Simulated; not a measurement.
# Pb4Cr2O10, a composed functional +U: a self-consistent calculation at fixed positions

Program: an electronic-structure code (development build), plane waves with its own PAW datasets. The cell is a slab in vacuum. It was generated, and needn't be a real material.

## Input

Lengths are in Å, energies in eV and positions fractional. Keys for the starting density, mixing and convergence are left out.

```yaml
crystal:
  lattice:
    - [5.777835, 0.0, 0.0]
    - [-2.300216, -12.549072, 0.0]
    - [0.0, 0.0, 11.621103]
  atoms:
    - { symbol: Pb, position: [0.435273, 0.863542, 0.07612] }
    - { symbol: Pb, position: [0.373595, 0.647637, 0.258146] }
    - { symbol: Pb, position: [0.845033, 0.670634, 0.03914] }
    - { symbol: Pb, position: [0.964124, 0.829404, 0.292745] }
    - { symbol: Cr, position: [0.092353, 0.086834, 0.162341] }
    - { symbol: Cr, position: [0.737698, 0.40384, 0.164997] }
    - { symbol: O, position: [0.0799, 0.137372, 0.016245] }
    - { symbol: O, position: [0.702372, 0.356271, 0.28785] }
    - { symbol: O, position: [0.126858, 0.189109, 0.253734] }
    - { symbol: O, position: [0.6678, 0.312477, 0.062238] }
    - { symbol: O, position: [0.264834, 0.006232, 0.197468] }
    - { symbol: O, position: [0.957899, 0.495941, 0.159594] }
    - { symbol: O, position: [0.521482, 0.478551, 0.155645] }
    - { symbol: O, position: [0.80838, 0.014247, 0.170151] }
    - { symbol: O, position: [0.634273, 0.758522, 0.176045] }
    - { symbol: O, position: [0.149468, 0.749975, 0.170981] }
kpoints:
  mp_grid: { grid: [3, 2, 1], shift: [0.5, 0.0, 0.0] }
magnetization:
  spin_polarized: false
scf:
  occupations: { method: fermi_dirac }
  lower_state_search: "off"
hamiltonian:
  pseudopotentials: { kind: paw }
  xc: { exchange: rpbe, correlation: lda }
  hubbard:
    projectors: all-electron-ortho-atomic
    sites: [{ species: Cr, l: d, u_eff: 6.9 }]
basis:
  ecutwfc: 420
```

## Result

- Free energy: -60639.7635 eV per cell, -3789.9852 eV per atom (its zero depends on the PAW datasets)
- Energy extrapolated to zero smearing: -60639.6857 eV per cell
- Valence electrons: 144
- k-points at the start of the run: 4
- Spin: not polarised

Electrons near each atom are the smooth valence density's integral over a sphere (radii in Å: Pb 1.40, Cr 1.40, O 0.95). The spheres may overlap, only waves up to 11 Å⁻¹ are summed, and the values aren't ionic charges.

| Atom | Electrons |
|---|---|
| Pb 1 | 11.87 |
| Pb 2 | 11.97 |
| Pb 3 | 11.78 |
| Pb 4 | 11.89 |
| Cr 5 | 15.96 |
| Cr 6 | 17.24 |
| O 7 | 5.44 |
| O 8 | 5.74 |
| O 9 | 5.56 |
| O 10 | 5.58 |
| O 11 | 5.76 |
| O 12 | 5.80 |
| O 13 | 5.62 |
| O 14 | 5.60 |
| O 15 | 5.73 |
| O 16 | 5.74 |

Eigenvalues of the Hubbard occupation matrices (for one spin):

- Cr 5 3d: 0.37 0.41 0.45 0.46 0.48
- Cr 6 3d: 0.36 0.42 0.45 0.47 0.47

Long-wave Fourier components of the smooth valence density, as its integral over the cell times exp(-iG·r), in electrons:

| h k l | d, Å | Re | Im |
|---|---|---|---|
| 0 1 0 | 12.549 | 1.63 | 18.3 |
| 0 0 1 | 11.621 | 60.9 | -104 |
| 0 1 1 | 8.527 | 13.7 | 4.46 |
| 0 1 -1 | 8.527 | -10.4 | 4.76 |
| 0 2 0 | 6.274 | -6.65 | 1.90 |
| 0 0 2 | 5.811 | -35.3 | -59.0 |
| 1 0 0 | 5.683 | 13.5 | 9.82 |
| 1 -1 0 | 5.568 | 11.1 | -20.3 |
| 0 2 1 | 5.521 | 5.53 | -3.28 |
| 0 2 -1 | 5.521 | -4.02 | -3.58 |
| 0 1 2 | 5.273 | 1.53 | -2.95 |
| 0 1 -2 | 5.273 | 1.50 | -1.68 |
| 1 0 1 | 5.105 | 5.53 | -0.03 |
| 1 0 -1 | 5.105 | -0.71 | 18.9 |

This state isn't known to be the ground state.
